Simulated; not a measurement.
# Sn2Sc2Hg2, PBE: a self-consistent calculation at fixed positions

Program: an electronic-structure code (development build), plane waves with its own PAW datasets. The cell is a known structure type with other elements put in, at an estimated volume. It was generated, and needn't be a real material.

## Input

Lengths are in Å, energies in eV and positions fractional. Keys for the starting density, mixing and convergence are left out.

```yaml
crystal:
  lattice:
    - [4.71431, 0.0, 0.0]
    - [-2.357155, 4.082715, 0.0]
    - [0.0, 0.0, 7.355748]
  atoms:
    - { symbol: Sn, position: [0.3333, 0.6667, 0.279] }
    - { symbol: Sn, position: [0.6666, 0.3333, 0.779] }
    - { symbol: Sc, position: [0.0, 0.0, 0.0] }
    - { symbol: Sc, position: [0.0, 0.0, 0.5] }
    - { symbol: Hg, position: [0.3333, 0.6667, 0.685] }
    - { symbol: Hg, position: [0.6666, 0.3333, 0.185] }
kpoints:
  mp_grid: { grid: [5, 5, 3], shift: [0.0, 0.0, 0.0] }
magnetization:
  spin_polarized: false
scf:
  occupations: { method: methfessel_paxton, width: 0.0127 }
  lower_state_search: "off"
hamiltonian:
  pseudopotentials: { kind: paw }
  xc: pbe
basis:
  ecutwfc: 420
```

## Result

- Free energy: -43948.3178 eV per cell, -7324.7196 eV per atom (its zero depends on the PAW datasets)
- Energy extrapolated to zero smearing: -43948.3177 eV per cell
- Valence electrons: 90
- k-points at the start of the run: 24
- Spin: not polarised

Electrons near each atom are the smooth valence density's integral over a sphere (radii in Å: Sn 1.40, Sc 1.40, Hg 1.40). The spheres may overlap, only waves up to 11 Å⁻¹ are summed, and the values aren't ionic charges.

| Atom | Electrons |
|---|---|
| Sn 1 | 12.34 |
| Sn 2 | 12.34 |
| Sc 3 | 9.40 |
| Sc 4 | 9.40 |
| Hg 5 | 18.74 |
| Hg 6 | 18.74 |

Long-wave Fourier components of the smooth valence density, as its integral over the cell times exp(-iG·r), in electrons:

| h k l | d, Å | Re | Im |
|---|---|---|---|
| 0 1 0 | 4.083 | -9.80 | 0.00 |
| 1 0 0 | 4.083 | -9.82 | -0.01 |
| 1 -1 0 | 4.083 | -9.82 | -0.01 |
| 0 0 2 | 3.678 | -23.0 | -14.3 |
| 0 1 1 | 3.570 | -6.63 | -12.7 |
| 0 1 -1 | 3.570 | 6.63 | -12.7 |
| 1 0 1 | 3.570 | 6.63 | 12.7 |
| 1 0 -1 | 3.570 | -6.64 | 12.7 |
| 1 -1 1 | 3.570 | -6.63 | -12.7 |
| 1 -1 -1 | 3.570 | 6.64 | -12.7 |
| 0 1 2 | 2.733 | 26.3 | 5.66 |
| 0 1 -2 | 2.733 | 26.3 | -5.66 |
| 1 0 2 | 2.733 | 26.3 | 5.67 |
| 1 0 -2 | 2.733 | 26.3 | -5.66 |

This state isn't known to be the ground state.
